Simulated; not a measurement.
# LuNaSe2, a composed functional: a self-consistent calculation at fixed positions

Program: an electronic-structure code (development build), plane waves with its own PAW datasets. The cell is a known structure type with other elements put in, at an estimated volume. It was generated, and needn't be a real material.

## Input

Lengths are in Å, energies in eV and positions fractional. Keys for the starting density, mixing and convergence are left out.

```yaml
crystal:
  lattice:
    - [4.01015, 0.0, 0.0]
    - [-2.005075, 3.472894, 0.0]
    - [0.0, -2.315259, 6.819461]
  atoms:
    - { symbol: Lu, position: [0.5, 0.0, 0.5] }
    - { symbol: Na, position: [0.0, 0.0, 0.0] }
    - { symbol: Se, position: [0.24146, 0.48292, 0.72438] }
    - { symbol: Se, position: [0.75854, 0.51708, 0.27562] }
kpoints:
  mp_grid: { grid: [5, 6, 3], shift: [0.0, 0.0, 0.0] }
magnetization:
  spin_polarized: false
scf:
  occupations: { method: tetrahedron }
  lower_state_search: "off"
hamiltonian:
  pseudopotentials: { kind: paw }
  xc: { exchange: r2scan, correlation: pbesol }
basis:
  ecutwfc: 500
```

## Result

- Free energy: -27222.1989 eV per cell, -6805.5497 eV per atom (its zero depends on the PAW datasets)
- Valence electrons: 66
- k-points at the start of the run: 46
- Spin: not polarised

Electrons near each atom are the smooth valence density's integral over a sphere (radii in Å: Lu 1.40, Na 1.40, Se 1.40). The spheres may overlap, only waves up to 11 Å⁻¹ are summed, and the values aren't ionic charges.

| Atom | Electrons |
|---|---|
| Lu 1 | 22.82 |
| Na 2 | 8.22 |
| Se 3 | 15.24 |
| Se 4 | 15.24 |

Long-wave Fourier components of the smooth valence density, as its integral over the cell times exp(-iG·r), in electrons:

| h k l | d, Å | Re | Im |
|---|---|---|---|
| 0 0 1 | 6.819 | -19.2 | 0.00 |
| 0 1 -1 | 3.424 | -10.1 | 0.00 |
| 1 0 0 | 3.424 | -10.1 | 0.00 |
| 1 -1 0 | 3.424 | -10.1 | 0.00 |
| 0 0 2 | 3.410 | 2.83 | 0.00 |
| 0 1 0 | 3.288 | 1.78 | 0.00 |
| 1 0 -1 | 3.288 | 1.78 | 0.00 |
| 1 -1 1 | 3.288 | 1.78 | 0.00 |
| 0 1 -2 | 2.873 | 44.1 | 0.00 |
| 1 0 1 | 2.873 | 44.1 | 0.00 |
| 1 -1 -1 | 2.873 | 44.1 | 0.00 |
| 0 1 1 | 2.648 | -4.23 | 0.00 |
| 1 0 -2 | 2.648 | -4.23 | 0.00 |
| 1 -1 2 | 2.648 | -4.23 | 0.00 |

This state isn't known to be the ground state.
